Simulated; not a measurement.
# Cl2Ni2, PBE: a self-consistent calculation at fixed positions

Program: an electronic-structure code (development build), plane waves with its own PAW datasets. The cell is a known structure type with other elements put in, at an estimated volume. It was generated, and needn't be a real material.

## Input

Lengths are in Å, energies in eV and positions fractional. Keys for the starting density, mixing and convergence are left out.

```yaml
crystal:
  lattice:
    - [3.5400488, 0.0, 0.0]
    - [-1.7700239, 3.06577245, 0.0]
    - [0.0, 0.0, 5.74228799]
  atoms:
    - { symbol: Cl, position: [0.33333, 0.66667, 0.0] }
    - { symbol: Cl, position: [0.66666, 0.33333, 0.5] }
    - { symbol: Ni, position: [0.33333, 0.66667, 0.3783], spin: 2, spin_axis: [1.0, 0.0, 0.0] }
    - { symbol: Ni, position: [0.66666, 0.33333, 0.8783], spin: 2, spin_axis: [1.0, 0.0, 0.0] }
kpoints:
  mp_grid: { grid: [6, 6, 3], shift: [0.0, 0.0, 0.0] }
magnetization:
  noncollinear: true
  spin_orbit: false
  spin_spiral: { q: [0.0, 0.0, 0.0] }
scf:
  occupations: { method: fermi_dirac }
hamiltonian:
  pseudopotentials: { kind: paw }
  xc: pbe
basis:
  ecutwfc: 420
```

## Result

- Free energy: -13838.3402 eV per cell, -3459.5851 eV per atom (its zero depends on the PAW datasets)
- Energy extrapolated to zero smearing: -13838.2661 eV per cell
- Valence electrons: 50
- k-points at the start of the run: 14
- Spin: spinor wavefunctions

Electrons near each atom are the smooth valence density's integral over a sphere (radii in Å: Cl 1.28, Ni 1.38). The spheres may overlap, only waves up to 11 Å⁻¹ are summed, and the values aren't ionic charges. The spin moments are the program's own, under a smooth weight round each atom that overlaps its neighbours', so an atom can show some of a neighbour's spin and they needn't add up to the total. Each is in the spiral's frame at its atom.

| Atom | Electrons | Spin moment (x, y, z), μB |
|---|---|---|
| Cl 1 | 6.60 | 0.10, 0.00, 0.00 |
| Cl 2 | 6.60 | 0.10, 0.00, 0.00 |
| Ni 3 | 18.10 | 0.59, 0.00, 0.00 |
| Ni 4 | 18.10 | 0.59, 0.00, 0.00 |

Long-wave Fourier components of the smooth valence density, as its integral over the cell times exp(-iG·r), in electrons:

| h k l | d, Å | Re | Im |
|---|---|---|---|
| 0 1 0 | 3.066 | -17.3 | 0.00 |
| 1 -1 0 | 3.066 | -17.3 | 0.00 |
| 1 0 0 | 3.066 | -17.3 | 0.00 |
| 0 0 2 | 2.871 | 7.58 | 26.7 |
| 0 1 1 | 2.704 | 15.5 | -11.1 |
| 0 1 -1 | 2.704 | -15.5 | -11.1 |
| 1 0 1 | 2.704 | -15.5 | 11.1 |
| 1 0 -1 | 2.704 | 15.5 | 11.1 |
| 1 -1 1 | 2.704 | 15.5 | -11.1 |
| 1 -1 -1 | 2.704 | -15.5 | -11.1 |
| 0 1 2 | 2.096 | -2.09 | -10.9 |
| 0 1 -2 | 2.096 | -2.09 | 10.9 |
| 1 0 2 | 2.096 | -2.09 | -10.9 |
| 1 0 -2 | 2.096 | -2.09 | 10.9 |

This state isn't known to be the ground state.
